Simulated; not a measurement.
# ZrN6Cs2, PBE: a self-consistent calculation at fixed positions

Program: an electronic-structure code (development build), plane waves with its own PAW datasets. The cell is a known structure type with other elements put in, then strained and with its atoms displaced. It was generated, and needn't be a real material.

## Input

Lengths are in Å, energies in eV and positions fractional. Keys for the starting density, mixing and convergence are left out.

```yaml
crystal:
  lattice:
    - [3.179932, 5.553931, 0.024641]
    - [-3.21259, 5.572787, 0.022016]
    - [0.002052, 0.021054, 5.026757]
  atoms:
    - { symbol: Zr, position: [0.019953, 0.984825, 0.011126] }
    - { symbol: "N", position: [0.162607, 0.672657, 0.201307] }
    - { symbol: "N", position: [0.168431, 0.167419, 0.192258] }
    - { symbol: "N", position: [0.683834, 0.152385, 0.214799] }
    - { symbol: "N", position: [0.831929, 0.318554, 0.800415] }
    - { symbol: "N", position: [0.3076, 0.845518, 0.800507] }
    - { symbol: "N", position: [0.841037, 0.832263, 0.817247] }
    - { symbol: Cs, position: [0.321993, 0.354486, 0.691963] }
    - { symbol: Cs, position: [0.663701, 0.658917, 0.307981] }
kpoints:
  mp_grid: { grid: [3, 3, 4], shift: [0.5, 0.0, 0.5] }
magnetization:
  spin_polarized: false
scf:
  occupations: { method: fermi_dirac }
  lower_state_search: "off"
hamiltonian:
  pseudopotentials: { kind: paw }
  xc: pbe
basis:
  ecutwfc: 420
```

## Result

- Free energy: -17811.5664 eV per cell, -1979.0629 eV per atom (its zero depends on the PAW datasets)
- Energy extrapolated to zero smearing: -17811.3533 eV per cell
- Valence electrons: 60
- k-points at the start of the run: 18
- Spin: not polarised

Electrons near each atom are the smooth valence density's integral over a sphere (radii in Å: Zr 1.40, N 1.02, Cs 1.40). The spheres may overlap, only waves up to 11 Å⁻¹ are summed, and the values aren't ionic charges.

| Atom | Electrons |
|---|---|
| Zr 1 | 11.12 |
| N 2 | 4.44 |
| N 3 | 4.37 |
| N 4 | 4.32 |
| N 5 | 4.32 |
| N 6 | 4.50 |
| N 7 | 4.34 |
| Cs 8 | 6.70 |
| Cs 9 | 6.70 |

Long-wave Fourier components of the smooth valence density, as its integral over the cell times exp(-iG·r), in electrons:

| h k l | d, Å | Re | Im |
|---|---|---|---|
| 1 1 0 | 5.563 | 9.18 | 0.20 |
| 0 1 0 | 5.557 | 7.64 | 1.15 |
| 1 0 0 | 5.529 | 9.04 | -1.64 |
| 0 0 1 | 5.027 | 13.1 | -0.85 |
| 1 1 1 | 3.745 | 8.59 | -0.10 |
| 0 1 1 | 3.734 | 11.5 | 0.35 |
| 1 0 1 | 3.728 | 12.1 | -1.00 |
| 0 1 -1 | 3.721 | 9.67 | 1.76 |
| 1 1 -1 | 3.714 | 10.6 | -0.37 |
| 1 0 -1 | 3.710 | 9.16 | -1.06 |
| 1 2 0 | 3.216 | 6.36 | 0.14 |
| 2 1 0 | 3.200 | 6.37 | -0.25 |
| 1 -1 0 | 3.196 | 6.23 | -1.11 |
| 2 2 0 | 2.782 | -5.73 | -0.54 |

This state isn't known to be the ground state.
